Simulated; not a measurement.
# InO2Se, PBEsol with spin-orbit coupling: a self-consistent calculation at fixed positions

Program: an electronic-structure code (development build), plane waves with its own PAW datasets. The cell is a known structure type with other elements put in, at an estimated volume. It was generated, and needn't be a real material.

## Input

Lengths are in Å, energies in eV and positions fractional. Keys for the starting density, mixing and convergence are left out.

```yaml
crystal:
  lattice:
    - [3.521752, 0.0, 0.0]
    - [-1.760876, 3.049928, 0.0]
    - [0.0, -2.033282, 6.200132]
  atoms:
    - { symbol: In, position: [0.5, 0.0, 0.5] }
    - { symbol: O, position: [0.1061, 0.2122, 0.3183] }
    - { symbol: O, position: [0.8939, 0.7878, 0.6817] }
    - { symbol: Se, position: [0.0, 0.0, 0.0] }
kpoints:
  mp_grid: { grid: [6, 6, 3], shift: [0.0, 0.0, 0.0] }
magnetization:
  noncollinear: true
  spin_orbit: true
scf:
  occupations: { method: fermi_dirac }
hamiltonian:
  pseudopotentials: { kind: paw_fr }
  xc: pbesol
basis:
  ecutwfc: 420
```

## Result

- Free energy: -12071.6210 eV per cell, -3017.9053 eV per atom (its zero depends on the PAW datasets)
- Energy extrapolated to zero smearing: -12071.5965 eV per cell
- Valence electrons: 41
- k-points at the start of the run: 34
- Spin: spinor wavefunctions, with every site's spin moment under 0.01 μB

Electrons near each atom are the smooth valence density's integral over a sphere (radii in Å: In 1.40, O 0.95, Se 1.40). The spheres may overlap, only waves up to 11 Å⁻¹ are summed, and the values aren't ionic charges.

| Atom | Electrons |
|---|---|
| In 1 | 11.33 |
| O 2 | 5.58 |
| O 3 | 5.58 |
| Se 4 | 14.96 |

Long-wave Fourier components of the smooth valence density, as its integral over the cell times exp(-iG·r), in electrons:

| h k l | d, Å | Re | Im |
|---|---|---|---|
| 0 0 1 | 6.200 | -1.32 | 0.00 |
| 0 0 2 | 3.100 | 13.1 | 0.00 |
| 1 0 0 | 3.010 | 10.2 | 0.00 |
| 1 -1 0 | 3.010 | 10.2 | 0.00 |
| 0 1 -1 | 3.010 | 10.2 | 0.00 |
| 0 1 0 | 2.898 | 19.7 | 0.00 |
| 1 0 -1 | 2.898 | 19.7 | 0.00 |
| 1 -1 1 | 2.898 | 19.7 | 0.00 |
| 0 1 -2 | 2.550 | 9.05 | 0.00 |
| 1 0 1 | 2.550 | 9.04 | 0.00 |
| 1 -1 -1 | 2.550 | 9.04 | 0.00 |
| 0 1 1 | 2.359 | -4.09 | 0.00 |
| 1 0 -2 | 2.359 | -4.08 | 0.00 |
| 1 -1 2 | 2.359 | -4.08 | 0.00 |

This state isn't known to be the ground state.
